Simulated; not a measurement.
# Zr4Rh4, RPBE: a self-consistent calculation at fixed positions

Program: an electronic-structure code (development build), plane waves with its own PAW datasets. The cell is a crystal's, with a point defect. It was generated, and needn't be a real material.

## Input

Lengths are in Å, energies in eV and positions fractional. Keys for the starting density, mixing and convergence are left out.

```yaml
crystal:
  lattice:
    - [6.579464, 0.239103, -0.198576]
    - [0.159041, 4.5473, 0.081181]
    - [-0.161137, 0.099038, 5.484106]
  atoms:
    - { symbol: Zr, position: [0.186476, 0.243469, 0.092933] }
    - { symbol: Zr, position: [0.314422, 0.798551, 0.615778] }
    - { symbol: Rh, position: [0.722866, 0.197913, 0.353858] }
    - { symbol: Zr, position: [0.822813, 0.787292, 0.846438] }
    - { symbol: Rh, position: [0.998775, 0.213847, 0.624581] }
    - { symbol: Zr, position: [0.445733, 0.762517, 0.140585] }
    - { symbol: Rh, position: [0.563009, 0.254395, 0.932358] }
    - { symbol: Rh, position: [0.989609, 0.758882, 0.379297] }
kpoints:
  mp_grid: { grid: [3, 4, 4], shift: [0.0, 0.0, 0.5] }
magnetization:
  spin_polarized: false
scf:
  occupations: { method: fermi_dirac, width: 0.0717 }
  lower_state_search: "off"
hamiltonian:
  pseudopotentials: { kind: paw }
  xc: rpbe
basis:
  ecutwfc: 420
```

## Result

- Free energy: -42403.8871 eV per cell, -5300.4859 eV per atom (its zero depends on the PAW datasets)
- Energy extrapolated to zero smearing: -42403.8103 eV per cell
- Valence electrons: 116
- k-points at the start of the run: 24
- Spin: not polarised

Electrons near each atom are the smooth valence density's integral over a sphere (radii in Å: Zr 1.40, Rh 1.40). The spheres may overlap, only waves up to 11 Å⁻¹ are summed, and the values aren't ionic charges.

| Atom | Electrons |
|---|---|
| Zr 1 | 10.05 |
| Zr 2 | 10.13 |
| Rh 3 | 16.31 |
| Zr 4 | 9.94 |
| Rh 5 | 16.56 |
| Zr 6 | 10.34 |
| Rh 7 | 16.40 |
| Rh 8 | 16.42 |

Long-wave Fourier components of the smooth valence density, as its integral over the cell times exp(-iG·r), in electrons:

| h k l | d, Å | Re | Im |
|---|---|---|---|
| 1 0 0 | 6.558 | 8.73 | 9.14 |
| 0 0 1 | 5.474 | -4.40 | -3.85 |
| 0 1 0 | 4.536 | 13.6 | -10.1 |
| 1 0 -1 | 4.335 | -28.7 | -4.38 |
| 1 0 1 | 4.081 | -24.7 | -0.32 |
| 1 1 0 | 3.865 | 14.4 | 7.40 |
| 1 -1 0 | 3.610 | -8.84 | -1.67 |
| 0 1 1 | 3.562 | -1.04 | -6.67 |
| 0 1 -1 | 3.427 | -9.11 | -7.21 |
| 2 0 0 | 3.279 | 12.2 | -1.14 |
| 1 1 -1 | 3.161 | -22.2 | 7.69 |
| 1 1 1 | 3.153 | -4.81 | 1.83 |
| 1 -1 -1 | 3.108 | 14.7 | -13.4 |
| 1 -1 1 | 2.927 | 7.35 | 1.52 |

This state isn't known to be the ground state.
